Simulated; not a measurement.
# Fe2S2In2, PBE: a self-consistent calculation at fixed positions

Program: an electronic-structure code (development build), plane waves with its own PAW datasets. The cell is a known structure type with other elements put in, at an estimated volume. It was generated, and needn't be a real material.

## Input

Lengths are in Å, energies in eV and positions fractional. Keys for the starting density, mixing and convergence are left out.

```yaml
crystal:
  lattice:
    - [3.64497379, 0.0, 0.0]
    - [0.0, 3.64497379, 0.0]
    - [0.0, 0.0, 8.0609619]
  atoms:
    - { symbol: Fe, position: [0.0, 0.5, 0.276], spin: 4, spin_axis: [-0.54342, 0.79163, -0.2793] }
    - { symbol: Fe, position: [0.5, 0.0, 0.724], spin: 4, spin_axis: [-0.39452, 0.28363, 0.87402] }
    - { symbol: S, position: [0.0, 0.5, 0.622] }
    - { symbol: S, position: [0.5, 0.0, 0.378] }
    - { symbol: In, position: [0.0, 0.0, 0.0] }
    - { symbol: In, position: [0.5, 0.5, 0.0] }
kpoints:
  mp_grid: { grid: [5, 5, 3], shift: [0.5, 0.5, 0.5] }
magnetization:
  noncollinear: true
  spin_orbit: false
scf:
  occupations: { method: fermi_dirac }
hamiltonian:
  pseudopotentials: { kind: paw }
  xc: pbe
basis:
  ecutwfc: 420
```

## Result

- Free energy: -21957.9035 eV per cell, -3659.6506 eV per atom (its zero depends on the PAW datasets)
- Energy extrapolated to zero smearing: -21957.8479 eV per cell
- Valence electrons: 70
- k-points at the start of the run: 12
- Spin: spinor wavefunctions
- Total spin moment of the cell: about (-3.6, 4.1, 2.3) μB

Electrons near each atom are the smooth valence density's integral over a sphere (radii in Å: Fe 1.40, S 1.32, In 1.40). The spheres may overlap, only waves up to 11 Å⁻¹ are summed, and the values aren't ionic charges. The spin moments are the program's own, under a smooth weight round each atom that overlaps its neighbours', so an atom can show some of a neighbour's spin and they needn't add up to the total.

| Atom | Electrons | Spin moment (x, y, z), μB |
|---|---|---|
| Fe 1 | 15.11 | -1.68, 1.93, 1.06 |
| Fe 2 | 15.11 | -1.68, 1.92, 1.07 |
| S 3 | 5.13 | -0.06, 0.07, 0.04 |
| S 4 | 5.13 | -0.06, 0.07, 0.04 |
| In 5 | 11.88 | 0.04, -0.05, -0.03 |
| In 6 | 11.88 | 0.04, -0.05, -0.03 |

Long-wave Fourier components of the smooth valence density, as its integral over the cell times exp(-iG·r), in electrons:

| h k l | d, Å | Re | Im |
|---|---|---|---|
| 0 0 1 | 8.061 | 11.0 | 0.00 |
| 0 0 2 | 4.030 | -5.69 | 0.00 |
| 0 1 1 | 3.321 | 0.00 | 19.4 |
| 0 1 -1 | 3.321 | 0.00 | -19.4 |
| 1 0 1 | 3.321 | 0.00 | -19.4 |
| 1 0 -1 | 3.321 | 0.00 | 19.4 |
| 0 1 2 | 2.703 | 0.00 | -2.48 |
| 0 1 -2 | 2.703 | 0.00 | 2.48 |
| 1 0 2 | 2.703 | 0.00 | 2.48 |
| 1 0 -2 | 2.703 | 0.00 | -2.48 |
| 0 0 3 | 2.687 | 26.2 | 0.00 |
| 1 1 0 | 2.577 | -11.5 | 0.00 |
| 1 -1 0 | 2.577 | -11.5 | 0.00 |
| 1 1 1 | 2.455 | 17.9 | 0.00 |

This state isn't known to be the ground state.
